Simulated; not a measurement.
# Nd2Se2Ge2, r2SCAN: a self-consistent calculation at fixed positions

Program: an electronic-structure code (development build), plane waves with its own PAW datasets. The cell is a known structure type with other elements put in, at an estimated volume. It was generated, and needn't be a real material.

## Input

Lengths are in Å, energies in eV and positions fractional. Keys for the starting density, mixing and convergence are left out.

```yaml
crystal:
  lattice:
    - [0.0, 4.03814846, 0.0]
    - [4.03814846, 0.0, 0.0]
    - [2.01907423, 2.01907423, -8.712884]
  atoms:
    - { symbol: Nd, position: [0.1344, 0.1344, 0.7312] }
    - { symbol: Nd, position: [0.8656, 0.8656, 0.2688] }
    - { symbol: Se, position: [0.3135, 0.3135, 0.373] }
    - { symbol: Se, position: [0.6865, 0.6865, 0.627] }
    - { symbol: Ge, position: [0.5, 0.0, 0.0] }
    - { symbol: Ge, position: [0.0, 0.5, 0.0] }
kpoints:
  mp_grid: { grid: [5, 5, 2], shift: [0.5, 0.5, 0.5] }
magnetization:
  spin_polarized: false
scf:
  occupations: { method: fermi_dirac, width: 0.0298 }
  lower_state_search: standard
hamiltonian:
  pseudopotentials: { kind: paw }
  xc: r2scan
basis:
  ecutwfc: 500
```

## Result

- Free energy: -34254.5604 eV per cell, -5709.0934 eV per atom (its zero depends on the PAW datasets)
- Energy extrapolated to zero smearing: -34254.5104 eV per cell
- Valence electrons: 88
- k-points at the start of the run: 25 (the crystal's symmetry wasn't imposed)
- Spin: not polarised

Electrons near each atom are the smooth valence density's integral over a sphere (radii in Å: Nd 1.40, Se 1.40, Ge 1.40). The spheres may overlap, only waves up to 11 Å⁻¹ are summed, and the values aren't ionic charges.

| Atom | Electrons |
|---|---|
| Nd 1 | 11.48 |
| Nd 2 | 11.48 |
| Se 3 | 15.10 |
| Se 4 | 15.10 |
| Ge 5 | 12.78 |
| Ge 6 | 12.76 |

Long-wave Fourier components of the smooth valence density, as its integral over the cell times exp(-iG·r), in electrons:

| h k l | d, Å | Re | Im |
|---|---|---|---|
| 0 0 1 | 8.713 | 2.36 | 0.00 |
| 0 0 2 | 4.356 | 4.08 | 0.00 |
| 0 1 0 | 3.934 | 1.61 | 0.00 |
| 0 1 1 | 3.934 | 1.61 | 0.00 |
| 1 0 0 | 3.934 | 1.59 | 0.00 |
| 1 0 1 | 3.934 | 1.60 | 0.00 |
| 0 1 2 | 3.316 | 9.75 | 0.00 |
| 0 1 -1 | 3.316 | 9.75 | 0.00 |
| 1 0 2 | 3.316 | 9.72 | 0.00 |
| 1 0 -1 | 3.316 | 9.73 | 0.00 |
| 0 0 3 | 2.904 | 38.6 | 0.00 |
| 1 1 1 | 2.855 | 14.5 | 0.00 |
| 1 -1 0 | 2.855 | 14.5 | 0.00 |
| 1 1 0 | 2.713 | -33.8 | 0.00 |

This state isn't known to be the ground state.
